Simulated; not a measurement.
# Bi2Cl4Cu2S2, r2SCAN: a self-consistent calculation at fixed positions

Program: an electronic-structure code (development build), plane waves with its own PAW datasets. The cell is strained, with displaced atoms. It was generated, and needn't be a real material.

## Input

Lengths are in Å, energies in eV and positions fractional. Keys for the starting density, mixing and convergence are left out.

```yaml
crystal:
  lattice:
    - [4.047339, -0.063426, -0.007013]
    - [2.125831, -6.409278, 0.055688]
    - [0.015191, 0.079602, -8.556441]
  atoms:
    - { symbol: Bi, position: [0.306614, 0.380299, 0.739662] }
    - { symbol: Bi, position: [0.693464, 0.60999, 0.244021] }
    - { symbol: Cl, position: [0.32223, 0.318102, 0.42551] }
    - { symbol: Cl, position: [0.664398, 0.690906, 0.953096] }
    - { symbol: Cl, position: [0.680705, 0.684063, 0.571944] }
    - { symbol: Cl, position: [0.334879, 0.291497, 0.066899] }
    - { symbol: Cu, position: [0.01439, 0.984169, 0.481339] }
    - { symbol: Cu, position: [0.001649, 0.039081, 0.991605] }
    - { symbol: S, position: [0.940502, 0.130156, 0.749757] }
    - { symbol: S, position: [0.048223, 0.877092, 0.244967] }
kpoints:
  mp_grid: { grid: [5, 3, 2], shift: [0.0, 0.0, 0.0] }
magnetization:
  spin_polarized: true
scf:
  occupations: { method: fermi_dirac }
hamiltonian:
  pseudopotentials: { kind: paw }
  xc: r2scan
basis:
  ecutwfc: 500
```

## Result

- Free energy: -44237.0312 eV per cell, -4423.7031 eV per atom (its zero depends on the PAW datasets)
- Energy extrapolated to zero smearing: -44237.0282 eV per cell
- Valence electrons: 108
- k-points at the start of the run: 16
- Spin: collinear, with every site's spin moment under 0.01 μB

Electrons near each atom are the smooth valence density's integral over a sphere (radii in Å: Bi 1.40, Cl 1.28, Cu 1.40, S 1.32). The spheres may overlap, only waves up to 11 Å⁻¹ are summed, and the values aren't ionic charges.

| Atom | Electrons |
|---|---|
| Bi 1 | 12.62 |
| Bi 2 | 12.63 |
| Cl 3 | 6.22 |
| Cl 4 | 6.25 |
| Cl 5 | 6.22 |
| Cl 6 | 6.23 |
| Cu 7 | 18.42 |
| Cu 8 | 18.45 |
| S 9 | 5.50 |
| S 10 | 5.49 |

Long-wave Fourier components of the smooth valence density, as its integral over the cell times exp(-iG·r), in electrons:

| h k l | d, Å | Re | Im |
|---|---|---|---|
| 0 0 1 | 8.555 | 0.38 | -2.05 |
| 0 1 0 | 6.374 | 14.4 | -3.40 |
| 0 1 -1 | 5.158 | -13.0 | -4.24 |
| 0 1 1 | 5.066 | 14.5 | -5.71 |
| 0 0 2 | 4.278 | 17.4 | 2.38 |
| 1 1 0 | 3.892 | 19.0 | -4.31 |
| 1 0 0 | 3.821 | 23.3 | -1.30 |
| 0 1 -2 | 3.583 | 34.2 | -7.48 |
| 1 1 -1 | 3.545 | 8.13 | -4.34 |
| 1 1 1 | 3.540 | -9.12 | -6.41 |
| 0 1 2 | 3.522 | 35.5 | 5.25 |
| 1 0 1 | 3.501 | 8.13 | 1.39 |
| 1 0 -1 | 3.477 | -9.00 | 2.88 |
| 0 2 0 | 3.187 | 18.7 | -4.57 |

This state isn't known to be the ground state.
